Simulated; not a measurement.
# Na2SeRu4Ba4, r2SCAN: a self-consistent calculation at fixed positions

Program: an electronic-structure code (development build), plane waves with its own PAW datasets. The cell is a stack of two films. It was generated, and needn't be a real material.

## Input

Lengths are in Å, energies in eV and positions fractional. Keys for the starting density, mixing and convergence are left out.

```yaml
crystal:
  lattice:
    - [4.933287, -0.030278, -0.013535]
    - [2.492865, -4.373191, -0.022829]
    - [-0.042662, 0.058458, 15.773219]
  atoms:
    - { symbol: Na, position: [0.19953, 0.266652, 0.183713] }
    - { symbol: Na, position: [0.467773, 0.610323, 0.068696] }
    - { symbol: Se, position: [0.896251, 0.914291, 0.12546] }
    - { symbol: Ru, position: [0.913533, 0.961487, 0.486464] }
    - { symbol: Ru, position: [0.980576, 0.903251, 0.842944] }
    - { symbol: Ru, position: [0.937504, 0.892524, 0.29886] }
    - { symbol: Ru, position: [0.00378, 0.916958, 0.649459] }
    - { symbol: Ba, position: [0.242893, 0.282927, 0.580045] }
    - { symbol: Ba, position: [0.219063, 0.313608, 0.93733] }
    - { symbol: Ba, position: [0.597454, 0.597183, 0.396314] }
    - { symbol: Ba, position: [0.589025, 0.612082, 0.73723] }
kpoints:
  mp_grid: { grid: [4, 4, 2], shift: [0.5, 0.5, 0.5] }
magnetization:
  spin_polarized: false
scf:
  occupations: { method: fermi_dirac }
  lower_state_search: "off"
hamiltonian:
  pseudopotentials: { kind: paw }
  xc: r2scan
total_charge: 1
basis:
  ecutwfc: 500
```

## Result

- Free energy: -55879.3529 eV per cell, -5079.9412 eV per atom (its zero depends on the PAW datasets)
- Energy extrapolated to zero smearing: -55879.0975 eV per cell
- Valence electrons: 137
- k-points at the start of the run: 16
- Spin: not polarised

Electrons near each atom are the smooth valence density's integral over a sphere (radii in Å: Na 1.40, Se 1.40, Ru 1.40, Ba 1.40). The spheres may overlap, only waves up to 11 Å⁻¹ are summed, and the values aren't ionic charges.

| Atom | Electrons |
|---|---|
| Na 1 | 8.23 |
| Na 2 | 8.29 |
| Se 3 | 14.98 |
| Ru 4 | 14.95 |
| Ru 5 | 14.90 |
| Ru 6 | 14.74 |
| Ru 7 | 15.07 |
| Ba 8 | 7.47 |
| Ba 9 | 7.37 |
| Ba 10 | 7.39 |
| Ba 11 | 7.44 |

Long-wave Fourier components of the smooth valence density, as its integral over the cell times exp(-iG·r), in electrons:

| h k l | d, Å | Re | Im |
|---|---|---|---|
| 0 0 1 | 15.773 | -6.24 | -1.50 |
| 0 0 2 | 7.886 | -3.91 | -11.5 |
| 0 0 3 | 5.258 | -12.1 | -3.22 |
| 0 1 0 | 4.358 | 35.5 | 24.6 |
| 1 1 0 | 4.316 | 31.8 | 32.5 |
| 1 0 0 | 4.271 | 44.3 | 6.79 |
| 0 1 -1 | 4.208 | -9.63 | -0.87 |
| 0 1 1 | 4.192 | -10.6 | -2.33 |
| 1 1 -1 | 4.171 | -13.3 | -7.74 |
| 1 1 1 | 4.154 | -0.77 | 5.08 |
| 1 0 -1 | 4.123 | -14.1 | -8.76 |
| 1 0 1 | 4.121 | -1.97 | -7.49 |
| 0 0 4 | 3.943 | -19.3 | -4.14 |
| 0 1 -2 | 3.826 | -1.64 | -4.41 |

This state isn't known to be the ground state.
